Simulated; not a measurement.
# Nd4Bi4, r2SCAN: a self-consistent calculation at fixed positions

Program: an electronic-structure code (development build), plane waves with its own PAW datasets. The cell is a crystal's, with a point defect. It was generated, and needn't be a real material.

## Input

Lengths are in Å, energies in eV and positions fractional. Keys for the starting density, mixing and convergence are left out.

```yaml
crystal:
  lattice:
    - [-3.122609, 0.018756, 3.143503]
    - [3.121862, -6.257457, 3.105244]
    - [3.091695, 6.264802, 3.150101]
  atoms:
    - { symbol: Nd, position: [0.007175, 0.021754, 0.045822] }
    - { symbol: Nd, position: [0.010964, 0.469073, 0.493164] }
    - { symbol: Nd, position: [0.520183, 0.993631, 0.489284] }
    - { symbol: Bi, position: [0.513656, 0.477601, 0.992502] }
    - { symbol: Bi, position: [0.013838, 0.19479, 0.727467] }
    - { symbol: Bi, position: [0.055866, 0.743127, 0.243771] }
    - { symbol: Bi, position: [0.48733, 0.289381, 0.281754] }
    - { symbol: Nd, position: [0.448932, 0.75224, 0.761042] }
kpoints:
  mp_grid: { grid: [4, 3, 3], shift: [0.0, 0.0, 0.0] }
magnetization:
  spin_polarized: false
scf:
  occupations: { method: fermi_dirac, width: 0.1174 }
  lower_state_search: standard
hamiltonian:
  pseudopotentials: { kind: paw }
  xc: r2scan
basis:
  ecutwfc: 500
```

## Result

- Free energy: -79015.0316 eV per cell, -9876.8789 eV per atom (its zero depends on the PAW datasets)
- Energy extrapolated to zero smearing: -79014.1904 eV per cell
- Valence electrons: 116
- k-points at the start of the run: 19
- Spin: not polarised

Electrons near each atom are the smooth valence density's integral over a sphere (radii in Å: Nd 1.40, Bi 1.40). The spheres may overlap, only waves up to 11 Å⁻¹ are summed, and the values aren't ionic charges.

| Atom | Electrons |
|---|---|
| Nd 1 | 11.64 |
| Nd 2 | 11.74 |
| Nd 3 | 11.68 |
| Bi 4 | 12.80 |
| Bi 5 | 13.09 |
| Bi 6 | 13.07 |
| Bi 7 | 13.23 |
| Nd 8 | 11.67 |

Long-wave Fourier components of the smooth valence density, as the integral over the cell of the density times exp(-iG·r), in electrons:

| h k l | d, Å | Re | Im |
|---|---|---|---|
| 0 0 1 | 7.215 | -2.46 | -5.28 |
| 0 1 0 | 7.204 | -0.12 | -5.43 |
| 0 1 -1 | 6.261 | -2.52 | -0.03 |
| 1 0 0 | 4.431 | 0.07 | -7.61 |
| 0 1 1 | 4.408 | -0.93 | 6.86 |
| 1 0 1 | 3.793 | -2.18 | -0.46 |
| 0 1 -2 | 3.775 | -3.62 | 2.95 |
| 1 1 0 | 3.775 | 11.0 | 0.34 |
| 1 -1 0 | 3.773 | 2.29 | 0.45 |
| 0 2 -1 | 3.770 | -6.32 | -3.11 |
| 1 0 -1 | 3.758 | -0.61 | 0.43 |
| 1 -1 1 | 3.631 | -2.26 | -3.13 |
| 0 0 2 | 3.607 | -3.23 | -0.25 |
| 1 1 -1 | 3.602 | -1.97 | -0.88 |

This state isn't known to be the ground state. Spin polarisation was switched off, and a magnetic state may lie much lower.
